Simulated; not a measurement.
# Gd2Cs2Cd2Se6, PBE: a self-consistent calculation at fixed positions

Program: an electronic-structure code (development build), plane waves with its own PAW datasets. The cell is disordered. It was generated, and needn't be a real material.

## Input

Lengths are in Å, energies in eV and positions fractional. Keys for the starting density, mixing and convergence are left out.

```yaml
crystal:
  lattice:
    - [6.637512, -0.287271, 0.429359]
    - [-0.457095, 8.1584, 0.177102]
    - [-0.626567, 0.098708, 7.609729]
  atoms:
    - { symbol: Gd, position: [0.960082, 0.601301, 0.776711] }
    - { symbol: Gd, position: [0.880582, 0.216067, 0.566685] }
    - { symbol: Cs, position: [0.344457, 0.026101, 0.410316] }
    - { symbol: Cs, position: [0.73054, 0.962592, 0.000441] }
    - { symbol: Cd, position: [0.475912, 0.322576, 0.761549] }
    - { symbol: Cd, position: [0.611383, 0.516487, 0.4343] }
    - { symbol: Se, position: [0.790137, 0.84038, 0.481292] }
    - { symbol: Se, position: [0.21984, 0.861645, 0.003065] }
    - { symbol: Se, position: [0.765235, 0.406098, 0.113765] }
    - { symbol: Se, position: [0.186164, 0.199451, 0.010438] }
    - { symbol: Se, position: [0.275193, 0.465989, 0.202994] }
    - { symbol: Se, position: [0.426046, 0.715318, 0.718718] }
kpoints:
  mp_grid: { grid: [3, 3, 3], shift: [0.0, 0.0, 0.0] }
magnetization:
  spin_polarized: false
scf:
  occupations: { method: fermi_dirac }
  lower_state_search: "off"
hamiltonian:
  pseudopotentials: { kind: paw }
  xc: pbe
basis:
  ecutwfc: 420
```

## Result

- Free energy: -79321.1564 eV per cell, -6610.0964 eV per atom (its zero depends on the PAW datasets)
- Energy extrapolated to zero smearing: -79320.1779 eV per cell
- Valence electrons: 190
- k-points at the start of the run: 14
- Spin: not polarised

Electrons near each atom are the smooth valence density's integral over a sphere (radii in Å: Gd 1.40, Cs 1.40, Cd 1.40, Se 1.40). The spheres may overlap, only waves up to 11 Å⁻¹ are summed, and the values aren't ionic charges.

| Atom | Electrons |
|---|---|
| Gd 1 | 15.73 |
| Gd 2 | 15.77 |
| Cs 3 | 6.69 |
| Cs 4 | 6.71 |
| Cd 5 | 18.62 |
| Cd 6 | 18.64 |
| Se 7 | 14.93 |
| Se 8 | 14.82 |
| Se 9 | 14.78 |
| Se 10 | 14.80 |
| Se 11 | 14.74 |
| Se 12 | 14.81 |

Long-wave Fourier components of the smooth valence density, as its integral over the cell times exp(-iG·r), in electrons:

| h k l | d, Å | Re | Im |
|---|---|---|---|
| 0 1 0 | 8.129 | -29.9 | -7.38 |
| 0 0 1 | 7.630 | 1.30 | 17.0 |
| 1 0 0 | 6.625 | -12.0 | 4.54 |
| 0 1 1 | 5.670 | -2.72 | -7.73 |
| 0 1 -1 | 5.462 | 12.8 | -12.0 |
| 1 -1 0 | 5.398 | 16.9 | -12.0 |
| 1 0 -1 | 5.038 | 13.4 | -36.7 |
| 1 0 1 | 4.967 | 12.3 | -44.3 |
| 1 1 0 | 4.908 | 16.3 | -12.1 |
| 1 -1 -1 | 4.485 | -22.2 | -4.91 |
| 1 -1 1 | 4.332 | -10.7 | -26.1 |
| 1 1 1 | 4.151 | -15.5 | 0.36 |
| 1 1 -1 | 4.105 | 0.95 | -1.28 |
| 0 2 0 | 4.064 | -6.40 | 20.8 |

This state isn't known to be the ground state.
